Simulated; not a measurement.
# Au2, PBE: a self-consistent calculation at fixed positions

Program: an electronic-structure code (development build), plane waves with its own PAW datasets. The cell is a known structure type with other elements put in, at an estimated volume. It was generated, and needn't be a real material.

## Input

Lengths are in Å, energies in eV and positions fractional. Keys for the starting density, mixing and convergence are left out.

```yaml
crystal:
  lattice:
    - [2.763287, 0.0, 0.0]
    - [-1.381643, 2.393077, 0.0]
    - [0.0, 0.0, 4.459419]
  atoms:
    - { symbol: Au, position: [0.3333, 0.6667, 0.25] }
    - { symbol: Au, position: [0.6666, 0.3333, 0.75] }
kpoints:
  mp_grid: { grid: [7, 7, 4], shift: [0.0, 0.0, 0.0] }
magnetization:
  spin_polarized: false
scf:
  occupations: { method: fermi_dirac, width: 0.0783 }
  lower_state_search: "off"
hamiltonian:
  pseudopotentials: { kind: paw }
  xc: pbe
basis:
  ecutwfc: 420
```

## Result

- Free energy: -26297.9104 eV per cell, -13148.9552 eV per atom (its zero depends on the PAW datasets)
- Energy extrapolated to zero smearing: -26297.9054 eV per cell
- Valence electrons: 38
- k-points at the start of the run: 48
- Spin: not polarised

Electrons near each atom are the smooth valence density's integral over a sphere (radii in Å: Au 1.40). The spheres may overlap, only waves up to 11 Å⁻¹ are summed, and the values aren't ionic charges.

| Atom | Electrons |
|---|---|
| Au 1 | 18.19 |
| Au 2 | 18.19 |

Long-wave Fourier components of the smooth valence density, as its integral over the cell times exp(-iG·r), in electrons:

| h k l | d, Å | Re | Im |
|---|---|---|---|
| 0 1 0 | 2.393 | -9.18 | 0.00 |
| 1 -1 0 | 2.393 | -9.18 | 0.00 |
| 1 0 0 | 2.393 | -9.18 | 0.00 |
| 0 0 2 | 2.230 | -16.7 | 0.00 |
| 0 1 1 | 2.109 | 13.3 | 0.00 |
| 0 1 -1 | 2.109 | -13.3 | 0.00 |
| 1 0 1 | 2.109 | -13.3 | 0.00 |
| 1 0 -1 | 2.109 | 13.3 | 0.00 |
| 1 -1 1 | 2.109 | 13.3 | 0.00 |
| 1 -1 -1 | 2.109 | -13.3 | 0.00 |
| 0 1 2 | 1.631 | 4.69 | 0.00 |
| 0 1 -2 | 1.631 | 4.69 | 0.00 |
| 1 -1 2 | 1.631 | 4.69 | 0.00 |
| 1 -1 -2 | 1.631 | 4.69 | 0.00 |

This state isn't known to be the ground state.
